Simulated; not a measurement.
# Fe2Sc2F4, r2SCAN: a self-consistent calculation at fixed positions

Program: an electronic-structure code (development build), plane waves with its own PAW datasets. The cell is a known structure type with other elements put in, at an estimated volume. It was generated, and needn't be a real material.

## Input

Lengths are in Å, energies in eV and positions fractional. Keys for the starting density, mixing and convergence are left out.

```yaml
crystal:
  lattice:
    - [1.63546778, 2.83271067, 0.0]
    - [-1.63546778, 2.83271067, 0.0]
    - [0.0, 0.0, 11.59513547]
  atoms:
    - { symbol: Fe, position: [0.3333, 0.3334, 0.25] }
    - { symbol: Fe, position: [0.6666, 0.6667, 0.75] }
    - { symbol: Sc, position: [0.0, 0.0, 0.0] }
    - { symbol: Sc, position: [0.0, 0.0, 0.5] }
    - { symbol: F, position: [0.3333, 0.3334, 0.0895] }
    - { symbol: F, position: [0.6666, 0.6667, 0.5895] }
    - { symbol: F, position: [0.3333, 0.3334, 0.4105] }
    - { symbol: F, position: [0.6667, 0.6667, 0.9105] }
kpoints:
  mp_grid: { grid: [6, 6, 2], shift: [0.0, 0.0, 0.0] }
magnetization:
  spin_polarized: false
scf:
  occupations: { method: fermi_dirac }
  lower_state_search: "off"
hamiltonian:
  pseudopotentials: { kind: paw }
  xc: r2scan
basis:
  ecutwfc: 500
```

## Result

- Free energy: -16491.2164 eV per cell, -2061.4021 eV per atom (its zero depends on the PAW datasets)
- Energy extrapolated to zero smearing: -16491.0636 eV per cell
- Valence electrons: 82
- k-points at the start of the run: 40
- Spin: not polarised

Electrons near each atom are the smooth valence density's integral over a sphere (radii in Å: Fe 1.40, Sc 1.40, F 0.96). The spheres may overlap, only waves up to 11 Å⁻¹ are summed, and the values aren't ionic charges.

| Atom | Electrons |
|---|---|
| Fe 1 | 15.79 |
| Fe 2 | 15.79 |
| Sc 3 | 9.84 |
| Sc 4 | 9.84 |
| F 5 | 6.84 |
| F 6 | 6.85 |
| F 7 | 6.85 |
| F 8 | 6.84 |

Long-wave Fourier components of the smooth valence density, as its integral over the cell times exp(-iG·r), in electrons:

| h k l | d, Å | Re | Im |
|---|---|---|---|
| 0 0 2 | 5.798 | 0.18 | 0.00 |
| 0 0 4 | 2.899 | 21.9 | 0.00 |
| 1 0 0 | 2.833 | -9.33 | -0.01 |
| 0 1 0 | 2.833 | -9.33 | 0.01 |
| 1 1 0 | 2.833 | -9.33 | 0.00 |
| 1 0 1 | 2.752 | -28.2 | -0.01 |
| 1 0 -1 | 2.752 | 28.2 | 0.01 |
| 0 1 1 | 2.752 | -28.2 | 0.01 |
| 0 1 -1 | 2.752 | 28.2 | -0.01 |
| 1 1 1 | 2.752 | 28.2 | 0.00 |
| 1 1 -1 | 2.752 | -28.2 | 0.00 |
| 1 0 2 | 2.545 | 17.0 | 0.01 |
| 1 0 -2 | 2.545 | 17.0 | 0.00 |
| 0 1 2 | 2.545 | 17.0 | 0.00 |

This state isn't known to be the ground state.
